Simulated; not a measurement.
# SrF3Co, PBE: a self-consistent calculation at fixed positions

Program: an electronic-structure code (development build), plane waves with its own PAW datasets. The cell is a crystal's, with a point defect. It was generated, and needn't be a real material.

## Input

Lengths are in Å, energies in eV and positions fractional. Keys for the starting density, mixing and convergence are left out.

```yaml
crystal:
  lattice:
    - [3.997237, 0.01474, 0.000373]
    - [0.01474, 4.014968, 0.01091]
    - [0.000373, 0.01091, 4.025713]
  atoms:
    - { symbol: Sr, position: [0.931699, 0.014628, 0.018965] }
    - { symbol: F, position: [0.970198, 0.579524, 0.516164] }
    - { symbol: F, position: [0.524482, 0.018952, 0.483209] }
    - { symbol: F, position: [0.479909, 0.500764, 0.004279] }
    - { symbol: Co, position: [0.487967, 0.473131, 0.470986] }
kpoints:
  mp_grid: { grid: [5, 5, 5], shift: [0.0, 0.5, 0.5] }
magnetization:
  spin_polarized: false
scf:
  occupations: { method: fermi_dirac }
  lower_state_search: "off"
hamiltonian:
  pseudopotentials: { kind: paw }
  xc: pbe
basis:
  ecutwfc: 420
```

## Result

- Free energy: -11097.1476 eV per cell, -2219.4295 eV per atom (its zero depends on the PAW datasets)
- Energy extrapolated to zero smearing: -11097.0905 eV per cell
- Valence electrons: 48
- k-points at the start of the run: 63
- Spin: not polarised

Electrons near each atom are the smooth valence density's integral over a sphere (radii in Å: Sr 1.40, F 0.96, Co 1.39). The spheres may overlap, only waves up to 11 Å⁻¹ are summed, and the values aren't ionic charges.

| Atom | Electrons |
|---|---|
| Sr 1 | 7.99 |
| F 2 | 6.73 |
| F 3 | 6.77 |
| F 4 | 6.74 |
| Co 5 | 17.26 |

Long-wave Fourier components of the smooth valence density, as its integral over the cell times exp(-iG·r), in electrons:

| h k l | d, Å | Re | Im |
|---|---|---|---|
| 0 0 1 | 4.026 | -14.1 | -3.51 |
| 0 1 0 | 4.015 | -13.4 | -0.71 |
| 1 0 0 | 3.997 | -14.7 | 2.80 |
| 0 1 1 | 2.850 | 9.57 | 0.56 |
| 1 1 0 | 2.843 | 11.2 | 8.18 |
| 1 0 1 | 2.837 | 10.8 | 3.24 |
| 1 0 -1 | 2.836 | 10.7 | -2.73 |
| 0 1 -1 | 2.835 | 11.1 | -1.03 |
| 1 -1 0 | 2.822 | 11.8 | -1.49 |
| 1 1 1 | 2.327 | 6.58 | -6.05 |
| 1 1 -1 | 2.318 | 5.34 | -1.27 |
| 1 -1 -1 | 2.315 | 4.42 | 8.21 |
| 1 -1 1 | 2.307 | 5.04 | 3.61 |
| 0 0 2 | 2.013 | 23.2 | 2.78 |

This state isn't known to be the ground state.
